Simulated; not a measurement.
# Ba2YCu3O7, r2SCAN: a self-consistent calculation at fixed positions

Program: an electronic-structure code (development build), plane waves with its own PAW datasets. The cell matches entry 1001456 of the Crystallography Open Database, at 0.985 times its volume per atom.

## Input

Lengths are in Å, energies in eV and positions fractional. Keys for the starting density, mixing and convergence are left out.

```yaml
crystal:
  lattice:
    - [3.79761782, 0.0, 0.0]
    - [0.0, 3.86329301, 0.0]
    - [0.0, 0.0, 11.59724261]
  atoms:
    - { symbol: Ba, position: [0.5, 0.5, 0.1841] }
    - { symbol: Ba, position: [0.5, 0.5, 0.8159] }
    - { symbol: "Y", position: [0.5, 0.5, 0.5] }
    - { symbol: Cu, position: [0.0, 0.0, 0.0] }
    - { symbol: Cu, position: [0.0, 0.0, 0.3547] }
    - { symbol: Cu, position: [0.0, 0.0, 0.6453] }
    - { symbol: O, position: [0.0, 0.0, 0.1587] }
    - { symbol: O, position: [0.0, 0.0, 0.8413] }
    - { symbol: O, position: [0.5, 0.0, 0.3768] }
    - { symbol: O, position: [0.5, 0.0, 0.6232] }
    - { symbol: O, position: [0.0, 0.5, 0.3776] }
    - { symbol: O, position: [0.0, 0.5, 0.6224] }
    - { symbol: O, position: [0.0, 0.5, 0.0] }
kpoints:
  mp_grid: { grid: [5, 5, 2], shift: [0.0, 0.5, 0.0] }
magnetization:
  spin_polarized: false
scf:
  occupations: { method: fermi_dirac, width: 0.1387 }
  lower_state_search: "off"
hamiltonian:
  pseudopotentials: { kind: paw }
  xc: r2scan
basis:
  ecutwfc: 500
```

## Result

- Free energy: -39671.0098 eV per cell, -3051.6161 eV per atom (its zero depends on the PAW datasets)
- Energy extrapolated to zero smearing: -39670.8996 eV per cell
- Valence electrons: 130
- k-points at the start of the run: 18
- Spin: not polarised

Electrons near each atom are the smooth valence density's integral over a sphere (radii in Å: Ba 1.40, Y 1.40, Cu 1.40, O 0.95). The spheres may overlap, only waves up to 11 Å⁻¹ are summed, and the values aren't ionic charges.

| Atom | Electrons |
|---|---|
| Ba 1 | 7.38 |
| Ba 2 | 7.38 |
| Y 3 | 8.96 |
| Cu 4 | 19.45 |
| Cu 5 | 19.22 |
| Cu 6 | 19.22 |
| O 7 | 5.68 |
| O 8 | 5.68 |
| O 9 | 5.73 |
| O 10 | 5.73 |
| O 11 | 5.73 |
| O 12 | 5.73 |
| O 13 | 5.64 |

Long-wave Fourier components of the smooth valence density, as its integral over the cell times exp(-iG·r), in electrons:

| h k l | d, Å | Re | Im |
|---|---|---|---|
| 0 0 1 | 11.597 | -11.6 | 0.00 |
| 0 0 2 | 5.799 | 8.98 | 0.00 |
| 0 0 3 | 3.866 | 37.4 | 0.00 |
| 0 1 0 | 3.863 | 35.8 | 0.00 |
| 1 0 0 | 3.798 | 46.2 | 0.00 |
| 0 1 1 | 3.665 | -0.44 | 0.00 |
| 0 1 -1 | 3.665 | -0.44 | 0.00 |
| 1 0 1 | 3.609 | 9.60 | 0.00 |
| 1 0 -1 | 3.609 | 9.60 | 0.00 |
| 0 1 2 | 3.215 | -1.82 | 0.00 |
| 0 1 -2 | 3.215 | -1.82 | 0.00 |
| 1 0 2 | 3.177 | 7.78 | 0.00 |
| 1 0 -2 | 3.177 | 7.78 | 0.00 |
| 0 0 4 | 2.899 | -25.3 | 0.00 |

This state isn't known to be the ground state.
